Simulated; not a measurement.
# B2N3Ce3Ni2, r2SCAN: a self-consistent calculation at fixed positions

Program: an electronic-structure code (development build), plane waves with its own PAW datasets. The cell is strained, with displaced atoms. It was generated, and needn't be a real material.

## Input

Lengths are in Å, energies in eV and positions fractional. Keys for the starting density, mixing and convergence are left out.

```yaml
crystal:
  lattice:
    - [-0.051698, 3.647551, 0.034581]
    - [3.568678, -0.051698, 0.03436]
    - [1.6612, 1.700012, -10.030124]
  atoms:
    - { symbol: B, position: [0.220842, 0.190582, 0.60342] }
    - { symbol: B, position: [0.803922, 0.827201, 0.392363] }
    - { symbol: "N", position: [0.110384, 0.125844, 0.785428] }
    - { symbol: "N", position: [0.875362, 0.866073, 0.235728] }
    - { symbol: Ce, position: [0.377743, 0.374044, 0.254851] }
    - { symbol: Ce, position: [0.631599, 0.604586, 0.748292] }
    - { symbol: "N", position: [0.508036, 0.493711, 0.00622] }
    - { symbol: Ce, position: [0.009356, 0.02001, 0.00219] }
    - { symbol: Ni, position: [0.235859, 0.772273, 0.497688] }
    - { symbol: Ni, position: [0.742002, 0.248886, 0.502274] }
kpoints:
  mp_grid: { grid: [5, 5, 2], shift: [0.5, 0.0, 0.5] }
magnetization:
  spin_polarized: false
scf:
  occupations: { method: fermi_dirac }
  lower_state_search: standard
hamiltonian:
  pseudopotentials: { kind: paw }
  xc: r2scan
basis:
  ecutwfc: 500
```

## Result

- Free energy: -32938.4863 eV per cell, -3293.8486 eV per atom (its zero depends on the PAW datasets)
- Energy extrapolated to zero smearing: -32938.3108 eV per cell
- Valence electrons: 93
- k-points at the start of the run: 25
- Spin: not polarised

Electrons near each atom are the smooth valence density's integral over a sphere (radii in Å: B 1.15, N 1.02, Ce 1.40, Ni 1.38). The spheres may overlap, only waves up to 11 Å⁻¹ are summed, and the values aren't ionic charges.

| Atom | Electrons |
|---|---|
| B 1 | 2.97 |
| B 2 | 3.25 |
| N 3 | 4.93 |
| N 4 | 5.01 |
| Ce 5 | 9.42 |
| Ce 6 | 9.38 |
| N 7 | 4.81 |
| Ce 8 | 9.54 |
| Ni 9 | 18.27 |
| Ni 10 | 18.27 |

Long-wave Fourier components of the smooth valence density, as its integral over the cell times exp(-iG·r), in electrons:

| h k l | d, Å | Re | Im |
|---|---|---|---|
| 0 0 1 | 10.062 | -22.6 | -0.50 |
| 0 0 2 | 5.031 | 21.4 | 0.90 |
| 1 0 0 | 3.600 | 0.90 | 0.32 |
| 1 0 1 | 3.575 | 0.13 | -0.04 |
| 0 1 0 | 3.524 | 2.03 | -1.58 |
| 0 1 1 | 3.501 | -0.23 | -1.42 |
| 0 0 3 | 3.354 | -20.8 | 0.05 |
| 1 0 -1 | 3.230 | 2.44 | -0.56 |
| 1 0 2 | 3.177 | 3.89 | 0.24 |
| 0 1 -1 | 3.175 | -1.38 | -0.38 |
| 0 1 2 | 3.124 | 4.81 | 0.07 |
| 1 0 -2 | 2.729 | 1.88 | -1.59 |
| 0 1 -2 | 2.696 | 5.17 | -1.54 |
| 1 0 3 | 2.676 | 0.14 | 0.58 |

This state isn't known to be the ground state.
